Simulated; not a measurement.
# TbO2, PBE +U with spin-orbit coupling: a self-consistent calculation at fixed positions

Program: an electronic-structure code (development build), plane waves with its own PAW datasets. The cell is a known structure type with other elements put in, at an estimated volume, with no exact symmetry. It was generated, and needn't be a real material.

## Input

Lengths are in Å, energies in eV and positions fractional. Keys for the starting density, mixing and convergence are left out.

```yaml
crystal:
  lattice:
    - [0.0, 2.61629632, 2.61629632]
    - [2.61629632, 0.0, 2.61629632]
    - [2.61629632, 2.61629632, 0.0]
  atoms:
    - { symbol: Tb, position: [0.010738384, 0.99751784, 0.98760169] }
    - { symbol: O, position: [0.262289784, 0.24104301, 0.247228342] }
    - { symbol: O, position: [0.738954984, 0.749714355, 0.744210655] }
kpoints:
  mp_grid: { grid: [6, 6, 6], shift: [0.0, 0.0, 0.0] }
magnetization:
  noncollinear: true
  spin_orbit: true
scf:
  occupations: { method: fermi_dirac, width: 0.0482 }
hamiltonian:
  pseudopotentials: { kind: paw_fr }
  xc: pbe
  hubbard:
    projectors: all-electron-ortho-atomic
    sites: [{ species: Tb, l: f, u: 6.4, j: 0.87 }]
basis:
  ecutwfc: 420
```

## Result

- Free energy: -11089.3234 eV per cell, -3696.4411 eV per atom (its zero depends on the PAW datasets)
- Energy extrapolated to zero smearing: -11089.3033 eV per cell
- Valence electrons: 31
- k-points at the start of the run: 112
- Spin: spinor wavefunctions, with every site's spin moment under 0.01 μB

Electrons near each atom are the smooth valence density's integral over a sphere (radii in Å: Tb 1.40, O 0.95). The spheres may overlap, only waves up to 11 Å⁻¹ are summed, and the values aren't ionic charges.

| Atom | Electrons |
|---|---|
| Tb 1 | 17.08 |
| O 2 | 5.68 |
| O 3 | 5.68 |

Eigenvalues of the Hubbard occupation matrices (spin and orbital together):

- Tb 1 4f: 0.01 0.01 0.01 0.01 0.02 0.02 0.98 0.98 0.99 0.99 1.00 1.00 1.00 1.00

Long-wave Fourier components of the smooth valence density, as its integral over the cell times exp(-iG·r), in electrons:

| h k l | d, Å | Re | Im |
|---|---|---|---|
| 0 0 1 | 3.021 | 11.5 | 0.90 |
| 0 1 0 | 3.021 | 11.9 | 0.19 |
| 1 0 0 | 3.021 | 10.9 | -0.78 |
| 1 1 1 | 3.021 | 12.1 | 0.33 |
| 0 1 1 | 2.616 | 2.08 | 0.50 |
| 1 0 1 | 2.616 | 2.14 | -0.08 |
| 1 1 0 | 2.616 | 2.11 | -0.74 |
| 0 1 -1 | 1.850 | 12.1 | -0.41 |
| 1 0 -1 | 1.850 | 12.1 | -1.14 |
| 1 1 2 | 1.850 | 12.1 | 1.12 |
| 1 2 1 | 1.850 | 12.1 | 0.72 |
| 1 -1 0 | 1.850 | 12.1 | -0.74 |
| 2 1 1 | 1.850 | 12.1 | -0.02 |
| 0 1 2 | 1.578 | 4.98 | 0.85 |

A later search on this cell and these settings reached a lower state, so the state above isn't the ground state. An open f shell has many self-consistent states, and a run often ends in a higher one.
